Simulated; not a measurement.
# In2Sb4S7Cl2, a composed functional: a self-consistent calculation at fixed positions

Program: an electronic-structure code (development build), plane waves with its own PAW datasets. The cell is a crystal's, with a point defect. It was generated, and needn't be a real material.

## Input

Lengths are in Å, energies in eV and positions fractional. Keys for the starting density, mixing and convergence are left out.

```yaml
crystal:
  lattice:
    - [-0.034137, 3.848294, -0.016081]
    - [10.021779, -2.012223, -0.020155]
    - [-4.610203, 2.007264, -9.951316]
  atoms:
    - { symbol: In, position: [0.132643, 0.853484, 0.547416] }
    - { symbol: In, position: [0.823777, 0.133434, 0.426034] }
    - { symbol: Sb, position: [0.456344, 0.707932, 0.802439] }
    - { symbol: Sb, position: [0.572309, 0.32086, 0.219978] }
    - { symbol: Sb, position: [0.794349, 0.67145, 0.098132] }
    - { symbol: Sb, position: [0.242655, 0.311707, 0.913082] }
    - { symbol: S, position: [0.222466, 0.503039, 0.138219] }
    - { symbol: S, position: [0.873965, 0.505285, 0.849845] }
    - { symbol: S, position: [0.380629, 0.83347, 0.006745] }
    - { symbol: S, position: [0.634805, 0.205551, 0.984426] }
    - { symbol: S, position: [0.962569, 0.872346, 0.793607] }
    - { symbol: Cl, position: [0.602857, 0.67803, 0.474582] }
    - { symbol: Cl, position: [0.423883, 0.344787, 0.547466] }
    - { symbol: S, position: [0.300643, 0.939648, 0.353894] }
    - { symbol: S, position: [0.688335, 0.052739, 0.647148] }
kpoints:
  mp_grid: { grid: [5, 2, 2], shift: [0.5, 0.0, 0.0] }
magnetization:
  spin_polarized: false
scf:
  occupations: { method: fermi_dirac }
  lower_state_search: "off"
hamiltonian:
  pseudopotentials: { kind: paw }
  xc: { exchange: r2scan, correlation: pbesol }
basis:
  ecutwfc: 500
```

## Result

- Free energy: -45812.3498 eV per cell, -3054.1567 eV per atom (its zero depends on the PAW datasets)
- Energy extrapolated to zero smearing: -45812.3183 eV per cell
- Valence electrons: 142
- k-points at the start of the run: 12
- Spin: not polarised

Electrons near each atom are the smooth valence density's integral over a sphere (radii in Å: In 1.40, Sb 1.40, S 1.32, Cl 1.28). The spheres may overlap, only waves up to 11 Å⁻¹ are summed, and the values aren't ionic charges.

| Atom | Electrons |
|---|---|
| In 1 | 11.37 |
| In 2 | 11.18 |
| Sb 3 | 13.42 |
| Sb 4 | 12.94 |
| Sb 5 | 12.84 |
| Sb 6 | 13.02 |
| S 7 | 5.43 |
| S 8 | 5.28 |
| S 9 | 5.64 |
| S 10 | 5.54 |
| S 11 | 5.43 |
| Cl 12 | 6.30 |
| Cl 13 | 6.19 |
| S 14 | 5.34 |
| S 15 | 5.29 |

Long-wave Fourier components of the smooth valence density, as its integral over the cell times exp(-iG·r), in electrons:

| h k l | d, Å | Re | Im |
|---|---|---|---|
| 0 0 1 | 9.956 | 8.04 | 3.77 |
| 0 1 0 | 9.094 | -5.06 | 5.30 |
| 0 1 -1 | 8.778 | -12.0 | -5.07 |
| 0 1 1 | 5.645 | -38.6 | 4.32 |
| 0 1 -2 | 5.420 | -3.19 | -6.92 |
| 0 2 -1 | 4.997 | -9.25 | 3.39 |
| 0 0 2 | 4.978 | 13.5 | 5.85 |
| 0 2 0 | 4.547 | -30.9 | 7.71 |
| 0 2 -2 | 4.389 | -8.71 | 1.78 |
| 1 -1 1 | 3.774 | -11.0 | 3.39 |
| 0 1 2 | 3.757 | 17.9 | 4.53 |
| 1 0 0 | 3.743 | -14.6 | 3.34 |
| 1 -1 0 | 3.645 | 8.35 | -4.85 |
| 0 1 -3 | 3.645 | -9.53 | -6.40 |

This state isn't known to be the ground state.
